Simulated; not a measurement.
# Ca8In4, r2SCAN: a self-consistent calculation at fixed positions

Program: an electronic-structure code (development build), plane waves with its own PAW datasets. The cell matches entry 7222694 of the Crystallography Open Database, at 0.979 times its volume per atom.

## Input

Lengths are in Å, energies in eV and positions fractional. Keys for the starting density, mixing and convergence are left out.

```yaml
crystal:
  lattice:
    - [7.22346, 0.0, 0.0]
    - [0.0, 5.333247, 0.0]
    - [0.0, 0.0, 9.919226]
  atoms:
    - { symbol: Ca, position: [0.03433, 0.25, 0.70169] }
    - { symbol: Ca, position: [0.46567, 0.75, 0.20169] }
    - { symbol: Ca, position: [0.53433, 0.25, 0.79831] }
    - { symbol: Ca, position: [0.96567, 0.75, 0.29831] }
    - { symbol: In, position: [0.22444, 0.25, 0.38657] }
    - { symbol: In, position: [0.27556, 0.75, 0.88657] }
    - { symbol: In, position: [0.72444, 0.25, 0.11343] }
    - { symbol: In, position: [0.77556, 0.75, 0.61343] }
    - { symbol: Ca, position: [0.1739, 0.25, 0.06482] }
    - { symbol: Ca, position: [0.3261, 0.75, 0.56482] }
    - { symbol: Ca, position: [0.6739, 0.25, 0.43518] }
    - { symbol: Ca, position: [0.8261, 0.75, 0.93518] }
kpoints:
  mp_grid: { grid: [3, 4, 2], shift: [0.0, 0.5, 0.0] }
magnetization:
  spin_polarized: false
scf:
  occupations: { method: gaussian, width: 0.0452 }
  lower_state_search: "off"
hamiltonian:
  pseudopotentials: { kind: paw }
  xc: r2scan
basis:
  ecutwfc: 500
```

## Result

- Free energy: -37026.3245 eV per cell, -3085.5270 eV per atom (its zero depends on the PAW datasets)
- Energy extrapolated to zero smearing: -37026.3218 eV per cell
- Valence electrons: 132
- k-points at the start of the run: 8
- Spin: not polarised

Electrons near each atom are the smooth valence density's integral over a sphere (radii in Å: Ca 1.40, In 1.40). The spheres may overlap, only waves up to 11 Å⁻¹ are summed, and the values aren't ionic charges.

| Atom | Electrons |
|---|---|
| Ca 1 | 8.35 |
| Ca 2 | 8.35 |
| Ca 3 | 8.35 |
| Ca 4 | 8.35 |
| In 5 | 11.50 |
| In 6 | 11.50 |
| In 7 | 11.50 |
| In 8 | 11.50 |
| Ca 9 | 8.38 |
| Ca 10 | 8.38 |
| Ca 11 | 8.38 |
| Ca 12 | 8.38 |

Long-wave Fourier components of the smooth valence density, as its integral over the cell times exp(-iG·r), in electrons:

| h k l | d, Å | Re | Im |
|---|---|---|---|
| 1 0 1 | 5.839 | -1.11 | 0.00 |
| 1 0 -1 | 5.839 | -1.11 | 0.00 |
| 0 0 2 | 4.960 | 1.99 | 0.00 |
| 0 1 1 | 4.697 | -10.2 | 0.00 |
| 0 1 -1 | 4.697 | 10.2 | 0.00 |
| 1 0 2 | 4.089 | 16.2 | 0.00 |
| 1 0 -2 | 4.089 | -16.2 | 0.00 |
| 1 1 1 | 3.938 | 7.58 | 0.00 |
| 1 1 -1 | 3.938 | 7.58 | 0.00 |
| 1 -1 1 | 3.938 | -7.58 | 0.00 |
| 1 -1 -1 | 3.938 | -7.58 | 0.00 |
| 2 0 0 | 3.612 | -25.2 | 0.00 |
| 2 0 1 | 3.394 | -5.15 | 0.00 |
| 2 0 -1 | 3.394 | 5.15 | 0.00 |

This state isn't known to be the ground state.
